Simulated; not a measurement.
# Ag2Cd4Ga2S8, a composed functional: a self-consistent calculation at fixed positions

Program: an electronic-structure code (development build), plane waves with its own PAW datasets. The cell is strained, with displaced atoms. It was generated, and needn't be a real material.

## Input

Lengths are in Å, energies in eV and positions fractional. Keys for the starting density, mixing and convergence are left out.

```yaml
crystal:
  lattice:
    - [8.062248, 0.146695, -0.038151]
    - [0.125066, 6.911903, 0.021635]
    - [-0.030942, 0.020581, 6.574928]
  atoms:
    - { symbol: Ag, position: [0.996916, 0.343455, 0.51337] }
    - { symbol: Ag, position: [0.501523, 0.664115, 0.008186] }
    - { symbol: Cd, position: [0.256073, 0.826449, 0.513657] }
    - { symbol: Cd, position: [0.252368, 0.175585, 0.010283] }
    - { symbol: Cd, position: [0.75066, 0.825632, 0.510581] }
    - { symbol: Cd, position: [0.753497, 0.173551, 0.016633] }
    - { symbol: Ga, position: [0.498682, 0.334666, 0.507409] }
    - { symbol: Ga, position: [0.001108, 0.675726, 0.009349] }
    - { symbol: S, position: [0.26439, 0.17551, 0.401109] }
    - { symbol: S, position: [0.236704, 0.827931, 0.891295] }
    - { symbol: S, position: [0.734339, 0.176584, 0.395851] }
    - { symbol: S, position: [0.763687, 0.832277, 0.894722] }
    - { symbol: S, position: [0.005813, 0.675952, 0.361755] }
    - { symbol: S, position: [0.502965, 0.315287, 0.858209] }
    - { symbol: S, position: [0.499548, 0.637895, 0.394696] }
    - { symbol: S, position: [0.000168, 0.362282, 0.898794] }
kpoints:
  mp_grid: { grid: [3, 3, 3], shift: [0.5, 0.0, 0.5] }
magnetization:
  spin_polarized: false
scf:
  occupations: { method: fermi_dirac }
  lower_state_search: "off"
hamiltonian:
  pseudopotentials: { kind: paw }
  xc: { exchange: r2scan, correlation: pbe }
basis:
  ecutwfc: 500
```

## Result

- Free energy: -63117.0912 eV per cell, -3944.8182 eV per atom (its zero depends on the PAW datasets)
- Energy extrapolated to zero smearing: -63117.0912 eV per cell
- Valence electrons: 192
- k-points at the start of the run: 14
- Spin: not polarised

Electrons near each atom are the smooth valence density's integral over a sphere (radii in Å: Ag 1.40, Cd 1.40, Ga 1.40, S 1.32). The spheres may overlap, only waves up to 11 Å⁻¹ are summed, and the values aren't ionic charges.

| Atom | Electrons |
|---|---|
| Ag 1 | 18.07 |
| Ag 2 | 18.05 |
| Cd 3 | 18.79 |
| Cd 4 | 18.75 |
| Cd 5 | 18.74 |
| Cd 6 | 18.79 |
| Ga 7 | 12.28 |
| Ga 8 | 12.20 |
| S 9 | 5.44 |
| S 10 | 5.46 |
| S 11 | 5.46 |
| S 12 | 5.46 |
| S 13 | 5.49 |
| S 14 | 5.49 |
| S 15 | 5.51 |
| S 16 | 5.48 |

Long-wave Fourier components of the smooth valence density, as the integral over the cell of the density times exp(-iG·r), in electrons:

| h k l | d, Å | Re | Im |
|---|---|---|---|
| 1 0 0 | 8.058 | -0.61 | 0.21 |
| 0 1 0 | 6.908 | 2.01 | 0.41 |
| 0 0 1 | 6.575 | -0.22 | 0.37 |
| 1 1 0 | 5.341 | -0.21 | -5.94 |
| 1 -1 0 | 5.153 | -0.76 | 6.05 |
| 1 0 -1 | 5.118 | -7.93 | -0.34 |
| 1 0 1 | 5.070 | -5.96 | 0.51 |
| 0 1 1 | 4.778 | 0.16 | -11.2 |
| 0 1 -1 | 4.747 | 2.60 | -11.4 |
| 1 1 -1 | 4.148 | 3.88 | 1.53 |
| 1 1 1 | 4.143 | 5.72 | -0.46 |
| 1 -1 -1 | 4.078 | 5.22 | 0.57 |
| 1 -1 1 | 4.034 | 5.50 | -0.12 |
| 2 0 0 | 4.029 | -12.1 | 2.35 |

This state isn't known to be the ground state.
